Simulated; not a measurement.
# S4Cu2Al2, r2SCAN: a self-consistent calculation at fixed positions

Program: an electronic-structure code (development build), plane waves with its own PAW datasets. The cell is a known structure type with other elements put in, then strained and with its atoms displaced. It was generated, and needn't be a real material. It carries a charge of -1 e.

## Input

Lengths are in Å, energies in eV and positions fractional. Keys for the starting density, mixing and convergence are left out.

```yaml
crystal:
  lattice:
    - [-0.000468, 5.421627, 0.000256]
    - [5.423515, -0.000468, 0.000886]
    - [2.710663, 2.710331, -5.270072]
  atoms:
    - { symbol: S, position: [0.382022, 0.359456, 0.759616] }
    - { symbol: S, position: [0.59264, 0.143607, 0.258961] }
    - { symbol: S, position: [0.864209, 0.896512, 0.747192] }
    - { symbol: S, position: [0.13065, 0.626634, 0.262244] }
    - { symbol: Cu, position: [0.961287, 0.982054, 0.023502] }
    - { symbol: Cu, position: [0.760017, 0.219011, 0.479007] }
    - { symbol: Al, position: [0.490008, 0.519764, 0.001104] }
    - { symbol: Al, position: [0.243853, 0.717691, 0.530294] }
kpoints:
  mp_grid: { grid: [4, 4, 4], shift: [0.0, 0.0, 0.0] }
magnetization:
  spin_polarized: true
scf:
  occupations: { method: fermi_dirac, width: 0.089 }
hamiltonian:
  pseudopotentials: { kind: paw }
  xc: r2scan
total_charge: -1
basis:
  ecutwfc: 500
```

## Result

- Free energy: -17964.5063 eV per cell, -2245.5633 eV per atom (its zero depends on the PAW datasets)
- Energy extrapolated to zero smearing: -17964.4628 eV per cell
- Valence electrons: 69
- k-points at the start of the run: 36
- Spin: collinear, with every site's spin moment under 0.01 μB

Electrons near each atom are the smooth valence density's integral over a sphere (radii in Å: S 1.32, Cu 1.40, Al 1.40). The spheres may overlap, only waves up to 11 Å⁻¹ are summed, and the values aren't ionic charges.

| Atom | Electrons |
|---|---|
| S 1 | 5.54 |
| S 2 | 5.63 |
| S 3 | 5.61 |
| S 4 | 5.58 |
| Cu 5 | 18.64 |
| Cu 6 | 18.93 |
| Al 7 | 2.42 |
| Al 8 | 2.32 |

Long-wave Fourier components of the smooth valence density, as the integral over the cell of the density times exp(-iG·r), in electrons:

| h k l | d, Å | Re | Im |
|---|---|---|---|
| 0 0 1 | 5.271 | -0.41 | -4.44 |
| 0 1 0 | 4.823 | 18.7 | -14.1 |
| 0 1 1 | 4.822 | 10.3 | 14.9 |
| 1 0 0 | 4.822 | 15.0 | 19.0 |
| 1 0 1 | 4.821 | 15.4 | -13.7 |
| 1 -1 0 | 3.835 | 0.43 | 5.68 |
| 1 1 1 | 3.834 | 0.20 | -1.11 |
| 1 -1 1 | 3.101 | 30.0 | 8.75 |
| 1 1 0 | 3.101 | 29.5 | 18.4 |
| 1 -1 -1 | 3.101 | 30.4 | -12.4 |
| 1 1 2 | 3.100 | 28.5 | -4.63 |
| 0 1 -1 | 2.949 | 12.6 | 17.1 |
| 1 0 -1 | 2.949 | 10.6 | -8.59 |
| 1 0 2 | 2.949 | 12.1 | 13.1 |

This state isn't known to be the ground state.
